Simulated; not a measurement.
# Al2LuGe2, r2SCAN: a self-consistent calculation at fixed positions

Program: an electronic-structure code (development build), plane waves with its own PAW datasets. The cell is strained, with displaced atoms. It was generated, and needn't be a real material.

## Input

Lengths are in Å, energies in eV and positions fractional. Keys for the starting density, mixing and convergence are left out.

```yaml
crystal:
  lattice:
    - [4.239424, 0.013037, -0.007839]
    - [-2.108422, 3.624895, 0.064052]
    - [-0.012465, 0.110412, 6.768511]
  atoms:
    - { symbol: Al, position: [0.357326, 0.669837, 0.647135] }
    - { symbol: Al, position: [0.635595, 0.32959, 0.356543] }
    - { symbol: Lu, position: [0.005361, 0.024088, 0.987322] }
    - { symbol: Ge, position: [0.322425, 0.651887, 0.238287] }
    - { symbol: Ge, position: [0.655541, 0.331157, 0.74346] }
kpoints:
  mp_grid: { grid: [5, 5, 3], shift: [0.0, 0.5, 0.0] }
magnetization:
  spin_polarized: false
scf:
  occupations: { method: fermi_dirac }
  lower_state_search: "off"
hamiltonian:
  pseudopotentials: { kind: paw }
  xc: r2scan
basis:
  ecutwfc: 500
```

## Result

- Free energy: -24432.1036 eV per cell, -4886.4207 eV per atom (its zero depends on the PAW datasets)
- Energy extrapolated to zero smearing: -24432.0775 eV per cell
- Valence electrons: 59
- k-points at the start of the run: 38
- Spin: not polarised

Electrons near each atom are the smooth valence density's integral over a sphere (radii in Å: Al 1.40, Lu 1.40, Ge 1.40). The spheres may overlap, only waves up to 11 Å⁻¹ are summed, and the values aren't ionic charges.

| Atom | Electrons |
|---|---|
| Al 1 | 2.10 |
| Al 2 | 2.09 |
| Lu 3 | 22.80 |
| Ge 4 | 13.22 |
| Ge 5 | 13.31 |

Long-wave Fourier components of the smooth valence density, as its integral over the cell times exp(-iG·r), in electrons:

| h k l | d, Å | Re | Im |
|---|---|---|---|
| 0 0 1 | 6.766 | 20.5 | 1.87 |
| 1 0 0 | 3.671 | 6.99 | -1.43 |
| 1 -1 0 | 3.651 | 8.17 | 2.07 |
| 0 1 0 | 3.630 | 6.34 | -3.49 |
| 0 0 2 | 3.383 | -3.03 | 0.54 |
| 1 0 1 | 3.245 | 1.52 | -1.43 |
| 0 1 1 | 3.243 | 34.3 | 0.59 |
| 1 -1 -1 | 3.240 | 0.93 | 1.48 |
| 1 0 -1 | 3.209 | 34.7 | -1.83 |
| 1 -1 1 | 3.187 | 34.3 | 4.79 |
| 0 1 -1 | 3.156 | 1.16 | -3.96 |
| 0 1 2 | 2.516 | 25.1 | 1.76 |
| 1 -1 -2 | 2.506 | 22.6 | -1.40 |
| 1 0 2 | 2.504 | 23.1 | 3.42 |

This state isn't known to be the ground state.
